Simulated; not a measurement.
# Zn4Br8, PBE: a self-consistent calculation at fixed positions

Program: an electronic-structure code (development build), plane waves with its own PAW datasets. The cell is strained, with displaced atoms. It was generated, and needn't be a real material.

## Input

Lengths are in Å, energies in eV and positions fractional. Keys for the starting density, mixing and convergence are left out.

```yaml
crystal:
  lattice:
    - [5.848667, 3.379609, 0.002717]
    - [-3.89782, 6.756981, -0.001213]
    - [0.002324, -2.252098, 6.213191]
  atoms:
    - { symbol: Zn, position: [0.017633, 0.971448, 0.019308] }
    - { symbol: Zn, position: [0.017294, 0.525995, 0.945776] }
    - { symbol: Zn, position: [0.546645, 0.27694, 0.005495] }
    - { symbol: Zn, position: [0.488635, 0.726638, 0.933644] }
    - { symbol: Br, position: [0.13138, 0.190709, 0.753968] }
    - { symbol: Br, position: [0.124224, 0.727303, 0.685287] }
    - { symbol: Br, position: [0.641632, 0.398989, 0.695641] }
    - { symbol: Br, position: [0.675217, 0.940229, 0.731081] }
    - { symbol: Br, position: [0.375277, 0.100887, 0.250584] }
    - { symbol: Br, position: [0.337579, 0.578551, 0.241986] }
    - { symbol: Br, position: [0.867749, 0.30686, 0.274819] }
    - { symbol: Br, position: [0.881677, 0.839803, 0.229244] }
kpoints:
  mp_grid: { grid: [3, 3, 3], shift: [0.5, 0.0, 0.0] }
magnetization:
  spin_polarized: false
scf:
  occupations: { method: fermi_dirac }
  lower_state_search: "off"
hamiltonian:
  pseudopotentials: { kind: paw }
  xc: pbe
basis:
  ecutwfc: 420
```

## Result

- Free energy: -35548.8908 eV per cell, -2962.4076 eV per atom (its zero depends on the PAW datasets)
- Energy extrapolated to zero smearing: -35548.8907 eV per cell
- Valence electrons: 104
- k-points at the start of the run: 14
- Spin: not polarised

Electrons near each atom are the smooth valence density's integral over a sphere (radii in Å: Zn 1.40, Br 1.40). The spheres may overlap, only waves up to 11 Å⁻¹ are summed, and the values aren't ionic charges.

| Atom | Electrons |
|---|---|
| Zn 1 | 11.12 |
| Zn 2 | 10.78 |
| Zn 3 | 10.83 |
| Zn 4 | 10.68 |
| Br 5 | 6.00 |
| Br 6 | 6.01 |
| Br 7 | 5.98 |
| Br 8 | 6.01 |
| Br 9 | 6.02 |
| Br 10 | 6.00 |
| Br 11 | 6.04 |
| Br 12 | 6.10 |

Long-wave Fourier components of the smooth valence density, as its integral over the cell times exp(-iG·r), in electrons:

| h k l | d, Å | Re | Im |
|---|---|---|---|
| 0 1 0 | 7.442 | -0.62 | 1.35 |
| 1 0 0 | 6.648 | 3.23 | 0.46 |
| 0 0 1 | 6.213 | 36.7 | 5.48 |
| 0 1 -1 | 5.680 | 3.90 | 6.38 |
| 1 -1 0 | 5.092 | -0.77 | -3.98 |
| 1 0 -1 | 5.004 | 1.81 | 0.21 |
| 1 1 0 | 4.833 | 9.53 | 6.27 |
| 1 1 -1 | 4.605 | 0.44 | 6.23 |
| 0 1 1 | 4.191 | -5.61 | -1.08 |
| 1 0 1 | 4.184 | -0.69 | -1.63 |
| 1 -1 1 | 4.079 | -1.06 | -5.11 |
| 1 -1 -1 | 3.812 | 5.32 | 0.71 |
| 0 2 -1 | 3.722 | 1.94 | 2.35 |
| 0 2 0 | 3.721 | -4.07 | 2.47 |

This state isn't known to be the ground state.
